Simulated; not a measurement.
# LaSiAl2Ru2, r2SCAN: a self-consistent calculation at fixed positions

Program: an electronic-structure code (development build), plane waves with its own PAW datasets. The cell is a known structure type with other elements put in, then strained and with its atoms displaced. It was generated, and needn't be a real material.

## Input

Lengths are in Å, energies in eV and positions fractional. Keys for the starting density, mixing and convergence are left out.

```yaml
crystal:
  lattice:
    - [4.479167, 0.024546, -0.074271]
    - [0.024546, 4.371619, 0.053908]
    - [-0.099863, 0.072483, 6.049617]
  atoms:
    - { symbol: La, position: [0.001466, 0.998618, 0.495411] }
    - { symbol: Si, position: [0.001665, 0.006263, 0.004379] }
    - { symbol: Al, position: [0.496786, 0.494953, 0.252661] }
    - { symbol: Al, position: [0.506877, 0.499834, 0.750703] }
    - { symbol: Ru, position: [0.003309, 0.500996, 0.005238] }
    - { symbol: Ru, position: [0.508451, 0.991946, 0.997913] }
kpoints:
  mp_grid: { grid: [4, 4, 3], shift: [0.0, 0.0, 0.0] }
magnetization:
  spin_polarized: false
scf:
  occupations: { method: fermi_dirac }
  lower_state_search: "off"
hamiltonian:
  pseudopotentials: { kind: paw }
  xc: r2scan
basis:
  ecutwfc: 500
```

## Result

- Free energy: -19769.0227 eV per cell, -3294.8371 eV per atom (its zero depends on the PAW datasets)
- Energy extrapolated to zero smearing: -19768.9686 eV per cell
- Valence electrons: 53
- k-points at the start of the run: 26
- Spin: not polarised

Electrons near each atom are the smooth valence density's integral over a sphere (radii in Å: La 1.40, Si 1.40, Al 1.40, Ru 1.40). The spheres may overlap, only waves up to 11 Å⁻¹ are summed, and the values aren't ionic charges.

| Atom | Electrons |
|---|---|
| La 1 | 8.14 |
| Si 2 | 4.54 |
| Al 3 | 2.06 |
| Al 4 | 2.05 |
| Ru 5 | 15.48 |
| Ru 6 | 15.42 |

Long-wave Fourier components of the smooth valence density, as its integral over the cell times exp(-iG·r), in electrons:

| h k l | d, Å | Re | Im |
|---|---|---|---|
| 0 0 1 | 6.046 | 22.8 | -0.60 |
| 1 0 0 | 4.477 | 6.02 | 0.37 |
| 0 1 0 | 4.370 | 5.88 | 0.64 |
| 1 0 -1 | 3.657 | -3.47 | 1.14 |
| 0 1 1 | 3.584 | -3.54 | 0.86 |
| 1 0 1 | 3.542 | -3.51 | -0.32 |
| 0 1 -1 | 3.501 | -3.38 | 0.20 |
| 1 1 0 | 3.146 | -13.7 | 0.24 |
| 1 -1 0 | 3.109 | -13.6 | 1.14 |
| 0 0 2 | 3.023 | 23.3 | -0.19 |
| 1 -1 -1 | 2.812 | -20.8 | 1.13 |
| 1 1 -1 | 2.797 | -20.7 | 0.17 |
| 1 1 1 | 2.784 | -20.5 | 0.28 |
| 1 -1 1 | 2.720 | -20.0 | 1.20 |

This state isn't known to be the ground state.
